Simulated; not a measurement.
# Na8Hg2P4, PBE: a self-consistent calculation at fixed positions

Program: an electronic-structure code (development build), plane waves with its own PAW datasets. The cell is a slab in vacuum. It was generated, and needn't be a real material.

## Input

Lengths are in Å, energies in eV and positions fractional. Keys for the starting density, mixing and convergence are left out.

```yaml
crystal:
  lattice:
    - [5.06773, 0.0, 0.0]
    - [-2.493726, 11.057498, 0.0]
    - [0.0, 0.0, 21.0336383]
  atoms:
    - { symbol: Na, position: [0.063086, 0.424235, 0.47059635] }
    - { symbol: Na, position: [0.465543, 0.159987, 0.61814597] }
    - { symbol: Na, position: [0.443974, 0.211135, 0.45730964] }
    - { symbol: Na, position: [0.85951, 0.942436, 0.60922693] }
    - { symbol: Hg, position: [0.287754, 0.806151, 0.4619872] }
    - { symbol: Hg, position: [0.62219, 0.556809, 0.61101589] }
    - { symbol: P, position: [0.980249, 0.224599, 0.38064623] }
    - { symbol: P, position: [0.348636, 0.978858, 0.53445634] }
    - { symbol: P, position: [0.196906, 0.662048, 0.38789735] }
    - { symbol: P, position: [0.575936, 0.378468, 0.54244228] }
    - { symbol: Na, position: [0.890481, 0.012112, 0.4647994] }
    - { symbol: Na, position: [0.241841, 0.749638, 0.61935378] }
    - { symbol: Na, position: [0.66308, 0.604246, 0.45590611] }
    - { symbol: Na, position: [0.058799, 0.354219, 0.61912286] }
kpoints:
  mp_grid: { grid: [4, 2, 1], shift: [0.0, 0.0, 0.0] }
magnetization:
  spin_polarized: false
scf:
  occupations: { method: fermi_dirac }
hamiltonian:
  pseudopotentials: { kind: paw }
  xc: pbe
basis:
  ecutwfc: 420
efield:
  axis: 3
  dipole_correction: true
```

## Result

- Free energy: -42539.2403 eV per cell, -3038.5172 eV per atom (its zero depends on the PAW datasets)
- Energy extrapolated to zero smearing: -42539.0347 eV per cell
- Valence electrons: 132
- k-points at the start of the run: 6
- Spin: not polarised

Electrons near each atom are the smooth valence density's integral over a sphere (radii in Å: Na 1.40, Hg 1.40, P 1.39). The spheres may overlap, only waves up to 11 Å⁻¹ are summed, and the values aren't ionic charges.

| Atom | Electrons |
|---|---|
| Na 1 | 8.28 |
| Na 2 | 8.30 |
| Na 3 | 8.34 |
| Na 4 | 8.24 |
| Hg 5 | 18.81 |
| Hg 6 | 18.60 |
| P 7 | 3.97 |
| P 8 | 4.42 |
| P 9 | 4.39 |
| P 10 | 4.41 |
| Na 11 | 8.26 |
| Na 12 | 8.20 |
| Na 13 | 8.25 |
| Na 14 | 8.23 |

Long-wave Fourier components of the smooth valence density, as its integral over the cell times exp(-iG·r), in electrons:

| h k l | d, Å | Re | Im |
|---|---|---|---|
| 0 0 1 | 21.034 | -112 | 19.1 |
| 0 1 0 | 11.057 | -8.30 | 11.3 |
| 0 0 2 | 10.517 | 64.1 | -23.7 |
| 0 1 1 | 9.787 | 5.41 | -16.8 |
| 0 1 -1 | 9.787 | 5.19 | -3.94 |
| 0 1 2 | 7.620 | 0.38 | 17.3 |
| 0 1 -2 | 7.620 | 3.33 | -1.75 |
| 0 0 3 | 7.011 | -11.9 | 8.13 |
| 0 1 3 | 5.921 | -4.58 | -12.4 |
| 0 1 -3 | 5.921 | -13.1 | 3.78 |
| 0 2 0 | 5.529 | -1.46 | -0.41 |
| 0 2 1 | 5.347 | 0.61 | 7.25 |
| 0 2 -1 | 5.347 | 0.81 | -11.1 |
| 0 0 4 | 5.258 | -21.4 | 21.9 |

This state isn't known to be the ground state.
